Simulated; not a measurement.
# S2O8H4, PBE: a self-consistent calculation at fixed positions

Program: an electronic-structure code (development build), plane waves with its own PAW datasets. The cell is disordered. It was generated, and needn't be a real material.

## Input

Lengths are in Å, energies in eV and positions fractional. Keys for the starting density, mixing and convergence are left out.

```yaml
crystal:
  lattice:
    - [6.085281, -0.025911, 0.090172]
    - [-0.454847, 4.589476, 3.703441]
    - [0.023194, -1.404314, 4.640226]
  atoms:
    - { symbol: S, position: [0.018723, 0.677253, 0.787086] }
    - { symbol: S, position: [0.077045, 0.002509, 0.148876] }
    - { symbol: O, position: [0.151251, 0.329917, 0.606958] }
    - { symbol: O, position: [0.688966, 0.847199, 0.02537] }
    - { symbol: O, position: [0.499522, 0.168447, 0.030883] }
    - { symbol: O, position: [0.61271, 0.549176, 0.6855] }
    - { symbol: O, position: [0.366198, 0.673788, 0.31568] }
    - { symbol: O, position: [0.832595, 0.101472, 0.536669] }
    - { symbol: O, position: [0.867788, 0.529497, 0.343429] }
    - { symbol: O, position: [0.527835, 0.317864, 0.402472] }
    - { symbol: H, position: [0.292937, 0.412325, 0.041492] }
    - { symbol: H, position: [0.423627, 0.696253, 0.900855] }
    - { symbol: H, position: [0.501466, 0.928843, 0.447945] }
    - { symbol: H, position: [0.45868, 0.00342, 0.745563] }
kpoints:
  mp_grid: { grid: [3, 4, 4], shift: [0.0, 0.5, 0.0] }
magnetization:
  spin_polarized: false
scf:
  occupations: { method: fermi_dirac }
  lower_state_search: "off"
hamiltonian:
  pseudopotentials: { kind: paw }
  xc: pbe
basis:
  ecutwfc: 420
```

## Result

- Free energy: -6361.4021 eV per cell, -454.3859 eV per atom (its zero depends on the PAW datasets)
- Energy extrapolated to zero smearing: -6361.1770 eV per cell
- Valence electrons: 64
- k-points at the start of the run: 24
- Spin: not polarised

Electrons near each atom are the smooth valence density's integral over a sphere (radii in Å: S 1.32, O 0.95, H 0.66). The spheres may overlap, only waves up to 11 Å⁻¹ are summed, and the values aren't ionic charges.

| Atom | Electrons |
|---|---|
| S 1 | 4.59 |
| S 2 | 4.57 |
| O 3 | 5.11 |
| O 4 | 5.13 |
| O 5 | 5.14 |
| O 6 | 5.11 |
| O 7 | 5.14 |
| O 8 | 5.11 |
| O 9 | 5.09 |
| O 10 | 5.08 |
| H 11 | 0.36 |
| H 12 | 0.39 |
| H 13 | 0.34 |
| H 14 | 0.38 |

Long-wave Fourier components of the smooth valence density, as its integral over the cell times exp(-iG·r), in electrons:

| h k l | d, Å | Re | Im |
|---|---|---|---|
| 1 0 0 | 6.063 | -4.90 | 5.86 |
| 0 1 0 | 5.466 | -4.68 | -1.19 |
| 0 0 1 | 4.490 | -6.25 | -3.26 |
| 0 1 1 | 4.369 | 11.5 | 5.06 |
| 1 -1 0 | 4.242 | 3.77 | -0.54 |
| 1 1 0 | 3.899 | -0.37 | 3.81 |
| 1 0 1 | 3.699 | -5.01 | 2.45 |
| 1 -1 -1 | 3.576 | 3.36 | -7.66 |
| 1 0 -1 | 3.524 | -2.66 | -3.86 |
| 1 1 1 | 3.514 | -8.28 | 0.04 |
| 2 0 0 | 3.031 | 5.89 | -2.20 |
| 0 1 -1 | 2.965 | 7.81 | 7.52 |
| 0 2 1 | 2.862 | -2.22 | 1.65 |
| 2 -1 0 | 2.752 | 2.06 | 4.82 |

This state isn't known to be the ground state.
